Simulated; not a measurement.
# BiS2, r2SCAN0: a self-consistent calculation at fixed positions

Program: an electronic-structure code (development build), plane waves with its own PAW datasets. The cell is a crystal's, with a point defect. It was generated, and needn't be a real material.

## Input

Lengths are in Å, energies in eV and positions fractional. Keys for the starting density, mixing and convergence are left out.

```yaml
crystal:
  lattice:
    - [1.972224, 3.468959, -0.007817]
    - [-2.06669, 3.523499, -0.009749]
    - [0.034922, -2.348835, 7.261721]
  atoms:
    - { symbol: Bi, position: [0.011116, 0.973743, 0.9924] }
    - { symbol: S, position: [0.240855, 0.277661, 0.779848] }
    - { symbol: S, position: [0.730717, 0.74341, 0.200058] }
kpoints:
  mp_grid: { grid: [3, 3, 2], shift: [0, 0, 0] }
magnetization:
  spin_polarized: false
scf:
  occupations: { method: fermi_dirac, width: 0.0772 }
hamiltonian:
  pseudopotentials: { kind: paw }
  xc: r2scan0
basis:
  ecutwfc: 500
```

## Result

The hybrid ran on the mesh above. Its free energy and density were then corrected to a 5×5×3 mesh, by adding the change that an r2SCAN run showed between the two meshes.

- Free energy: -14219.3079 eV per cell, -4739.7693 eV per atom (its zero depends on the PAW datasets)
- Valence electrons: 27
- k-points at the start of the run: 10
- Spin: not polarised

Electrons near each atom are the smooth valence density's integral over a sphere (radii in Å: Bi 1.40, S 1.32). The spheres may overlap, only waves up to 11 Å⁻¹ are summed, and the values aren't ionic charges.

| Atom | Electrons |
|---|---|
| Bi 1 | 12.59 |
| S 2 | 5.15 |
| S 3 | 5.16 |

Long-wave Fourier components of the smooth valence density, as its integral over the cell times exp(-iG·r), in electrons:

| h k l | d, Å | Re | Im |
|---|---|---|---|
| 0 0 1 | 7.256 | 15.5 | 0.79 |
| 0 0 2 | 3.628 | 3.48 | 0.16 |
| 0 1 0 | 3.490 | 8.13 | 1.47 |
| 1 1 -1 | 3.454 | 8.16 | 0.43 |
| 1 0 0 | 3.413 | 8.57 | -0.60 |
| 0 1 -1 | 3.368 | 2.48 | 1.83 |
| 1 1 0 | 3.323 | 2.53 | 0.69 |
| 1 0 -1 | 3.296 | 2.64 | -1.16 |
| 0 1 1 | 2.962 | 12.3 | 1.57 |
| 1 1 -2 | 2.948 | 12.3 | -0.50 |
| 1 0 1 | 2.915 | 12.2 | 0.56 |
| 0 1 -2 | 2.750 | 5.35 | 0.82 |
| 1 1 1 | 2.719 | 5.21 | 0.85 |
| 1 0 -2 | 2.709 | 4.88 | -1.08 |

This state isn't known to be the ground state.
